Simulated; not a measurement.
# Cl6Al2, PBE: a self-consistent calculation at fixed positions

Program: an electronic-structure code (development build), plane waves with its own PAW datasets. The cell is disordered. It was generated, and needn't be a real material.

## Input

Lengths are in Å, energies in eV and positions fractional. Keys for the starting density, mixing and convergence are left out.

```yaml
crystal:
  lattice:
    - [7.402628, 0.014225, 0.336014]
    - [-0.646732, 5.262901, -0.935612]
    - [-1.700848, 1.505848, 6.044527]
  atoms:
    - { symbol: Cl, position: [0.583341, 0.482555, 0.202264] }
    - { symbol: Cl, position: [0.961764, 0.217229, 0.584291] }
    - { symbol: Cl, position: [0.700225, 0.133877, 0.90871] }
    - { symbol: Cl, position: [0.282752, 0.930109, 0.86826] }
    - { symbol: Cl, position: [0.155049, 0.388608, 0.033888] }
    - { symbol: Cl, position: [0.833388, 0.675606, 0.749092] }
    - { symbol: Al, position: [0.484155, 0.937597, 0.445922] }
    - { symbol: Al, position: [0.016137, 0.839981, 0.241914] }
kpoints:
  mp_grid: { grid: [3, 4, 3], shift: [0.5, 0.0, 0.0] }
magnetization:
  spin_polarized: false
scf:
  occupations: { method: fermi_dirac }
  lower_state_search: "off"
hamiltonian:
  pseudopotentials: { kind: paw }
  xc: pbe
basis:
  ecutwfc: 420
```

## Result

- Free energy: -7549.4693 eV per cell, -943.6837 eV per atom (its zero depends on the PAW datasets)
- Energy extrapolated to zero smearing: -7549.2591 eV per cell
- Valence electrons: 48
- k-points at the start of the run: 19
- Spin: not polarised

Electrons near each atom are the smooth valence density's integral over a sphere (radii in Å: Cl 1.28, Al 1.40). The spheres may overlap, only waves up to 11 Å⁻¹ are summed, and the values aren't ionic charges.

| Atom | Electrons |
|---|---|
| Cl 1 | 5.98 |
| Cl 2 | 5.95 |
| Cl 3 | 5.94 |
| Cl 4 | 5.96 |
| Cl 5 | 5.95 |
| Cl 6 | 5.95 |
| Al 7 | 1.34 |
| Al 8 | 1.31 |

Long-wave Fourier components of the smooth valence density, as the integral over the cell of the density times exp(-iG·r), in electrons:

| h k l | d, Å | Re | Im |
|---|---|---|---|
| 1 0 0 | 7.186 | 4.05 | 4.23 |
| 0 0 1 | 6.283 | 9.95 | 7.31 |
| 0 1 0 | 5.328 | -0.34 | -4.73 |
| 1 0 -1 | 5.317 | -1.04 | -10.8 |
| 1 -1 0 | 4.519 | -1.03 | 0.18 |
| 1 0 1 | 4.302 | -6.28 | 2.61 |
| 0 1 1 | 4.215 | -2.86 | 6.93 |
| 1 1 0 | 4.075 | 0.40 | -5.06 |
| 1 -1 -1 | 4.059 | -3.92 | 4.30 |
| 0 1 -1 | 3.927 | 0.82 | -8.64 |
| 2 0 0 | 3.593 | -3.90 | -2.86 |
| 1 1 -1 | 3.525 | -3.05 | 9.01 |
| 2 0 -1 | 3.448 | -1.12 | -0.21 |
| 1 -1 1 | 3.373 | -1.76 | -6.00 |

This state isn't known to be the ground state.
